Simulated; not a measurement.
# Ca8Ge4, r2SCAN: a self-consistent calculation at fixed positions

Program: an electronic-structure code (development build), plane waves with its own PAW datasets. The cell is a known structure type with other elements put in, at an estimated volume. It was generated, and needn't be a real material.

## Input

Lengths are in Å, energies in eV and positions fractional. Keys for the starting density, mixing and convergence are left out.

```yaml
crystal:
  lattice:
    - [6.982168, 0.0, 0.0]
    - [0.0, 5.155095, 0.0]
    - [0.0, 0.0, 9.587884]
  atoms:
    - { symbol: Ca, position: [0.03433, 0.25, 0.70169] }
    - { symbol: Ca, position: [0.46567, 0.75, 0.20169] }
    - { symbol: Ca, position: [0.53433, 0.25, 0.79831] }
    - { symbol: Ca, position: [0.96567, 0.75, 0.29831] }
    - { symbol: Ge, position: [0.22444, 0.25, 0.38657] }
    - { symbol: Ge, position: [0.27556, 0.75, 0.88657] }
    - { symbol: Ge, position: [0.72444, 0.25, 0.11343] }
    - { symbol: Ge, position: [0.77556, 0.75, 0.61343] }
    - { symbol: Ca, position: [0.1739, 0.25, 0.06482] }
    - { symbol: Ca, position: [0.3261, 0.75, 0.56482] }
    - { symbol: Ca, position: [0.6739, 0.25, 0.43518] }
    - { symbol: Ca, position: [0.8261, 0.75, 0.93518] }
kpoints:
  mp_grid: { grid: [3, 4, 2], shift: [0.5, 0.0, 0.0] }
magnetization:
  spin_polarized: false
scf:
  occupations: { method: gaussian, width: 0.0151 }
  lower_state_search: "off"
hamiltonian:
  pseudopotentials: { kind: paw }
  xc: r2scan
basis:
  ecutwfc: 500
```

## Result

- Free energy: -31792.6806 eV per cell, -2649.3900 eV per atom (its zero depends on the PAW datasets)
- Energy extrapolated to zero smearing: -31792.6806 eV per cell
- Valence electrons: 136
- k-points at the start of the run: 12
- Spin: not polarised

Electrons near each atom are the smooth valence density's integral over a sphere (radii in Å: Ca 1.40, Ge 1.40). The spheres may overlap, only waves up to 11 Å⁻¹ are summed, and the values aren't ionic charges.

| Atom | Electrons |
|---|---|
| Ca 1 | 8.36 |
| Ca 2 | 8.36 |
| Ca 3 | 8.36 |
| Ca 4 | 8.36 |
| Ge 5 | 12.84 |
| Ge 6 | 12.84 |
| Ge 7 | 12.84 |
| Ge 8 | 12.84 |
| Ca 9 | 8.43 |
| Ca 10 | 8.43 |
| Ca 11 | 8.43 |
| Ca 12 | 8.43 |

Long-wave Fourier components of the smooth valence density, as its integral over the cell times exp(-iG·r), in electrons:

| h k l | d, Å | Re | Im |
|---|---|---|---|
| 1 0 1 | 5.644 | -1.88 | 0.00 |
| 1 0 -1 | 5.644 | -1.88 | 0.00 |
| 0 0 2 | 4.794 | 3.07 | 0.00 |
| 0 1 1 | 4.540 | -14.8 | 0.00 |
| 0 1 -1 | 4.540 | 14.8 | 0.00 |
| 1 0 2 | 3.952 | 23.2 | 0.00 |
| 1 0 -2 | 3.952 | -23.2 | 0.00 |
| 1 1 1 | 3.806 | 13.2 | 0.00 |
| 1 1 -1 | 3.806 | 13.2 | 0.00 |
| 1 -1 1 | 3.806 | -13.2 | 0.00 |
| 1 -1 -1 | 3.806 | -13.2 | 0.00 |
| 2 0 0 | 3.491 | -31.8 | 0.00 |
| 2 0 1 | 3.280 | -6.57 | 0.00 |
| 2 0 -1 | 3.280 | 6.57 | 0.00 |

This state isn't known to be the ground state.
